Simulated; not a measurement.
# KTiS2O8, PBE: a self-consistent calculation at fixed positions

Program: an electronic-structure code (development build), plane waves with its own PAW datasets. The cell is a slab in vacuum. It was generated, and needn't be a real material.

## Input

Lengths are in Å, energies in eV and positions fractional. Keys for the starting density, mixing and convergence are left out.

```yaml
crystal:
  lattice:
    - [4.621707, 0.0, 0.0]
    - [-2.431458, -9.019342, 0.0]
    - [0.0, 0.0, 13.033366]
  atoms:
    - { symbol: K, position: [0.926348, 0.038911, 0.056096] }
    - { symbol: Ti, position: [0.754911, 0.641937, 0.181654] }
    - { symbol: S, position: [0.364672, 0.924635, 0.206579] }
    - { symbol: S, position: [0.136783, 0.367489, 0.161249] }
    - { symbol: O, position: [0.506643, 0.101098, 0.147707] }
    - { symbol: O, position: [0.990356, 0.190965, 0.237773] }
    - { symbol: O, position: [0.001359, 0.853018, 0.252484] }
    - { symbol: O, position: [0.951401, 0.708265, 0.053143] }
    - { symbol: O, position: [0.493262, 0.803437, 0.139087] }
    - { symbol: O, position: [0.274265, 0.36404, 0.063631] }
    - { symbol: O, position: [0.285819, 0.490564, 0.23849] }
    - { symbol: O, position: [0.801146, 0.435598, 0.165674] }
kpoints:
  mp_grid: { grid: [4, 2, 1], shift: [0.0, 0.0, 0.0] }
magnetization:
  spin_polarized: false
scf:
  occupations: { method: fermi_dirac }
  lower_state_search: "off"
hamiltonian:
  pseudopotentials: { kind: paw }
  xc: pbe
basis:
  ecutwfc: 420
```

## Result

- Free energy: -10372.5936 eV per cell, -864.3828 eV per atom (its zero depends on the PAW datasets)
- Energy extrapolated to zero smearing: -10372.4794 eV per cell
- Valence electrons: 81
- k-points at the start of the run: 6
- Spin: not polarised

Electrons near each atom are the smooth valence density's integral over a sphere (radii in Å: K 1.40, Ti 1.40, S 1.32, O 0.95). The spheres may overlap, only waves up to 11 Å⁻¹ are summed, and the values aren't ionic charges.

| Atom | Electrons |
|---|---|
| K 1 | 7.87 |
| Ti 2 | 10.88 |
| S 3 | 6.14 |
| S 4 | 7.80 |
| O 5 | 5.47 |
| O 6 | 5.36 |
| O 7 | 5.57 |
| O 8 | 5.41 |
| O 9 | 5.65 |
| O 10 | 5.88 |
| O 11 | 5.78 |
| O 12 | 5.59 |

Long-wave Fourier components of the smooth valence density, as its integral over the cell times exp(-iG·r), in electrons:

| h k l | d, Å | Re | Im |
|---|---|---|---|
| 0 0 1 | 13.033 | 39.5 | -60.1 |
| 0 1 0 | 9.019 | -2.16 | 4.93 |
| 0 1 1 | 7.417 | 4.03 | 4.93 |
| 0 1 -1 | 7.417 | -4.47 | -1.74 |
| 0 0 2 | 6.517 | -20.8 | -44.6 |
| 0 1 2 | 5.282 | 6.79 | 0.13 |
| 0 1 -2 | 5.282 | 2.15 | -5.93 |
| 0 2 0 | 4.510 | 1.41 | 1.74 |
| 1 -1 0 | 4.491 | 9.81 | 1.97 |
| 1 0 0 | 4.462 | 10.9 | 2.87 |
| 0 0 3 | 4.345 | -23.5 | 0.39 |
| 0 2 1 | 4.262 | 2.26 | -2.33 |
| 0 2 -1 | 4.262 | -1.90 | 0.51 |
| 1 -1 1 | 4.246 | 6.62 | -4.13 |

This state isn't known to be the ground state.
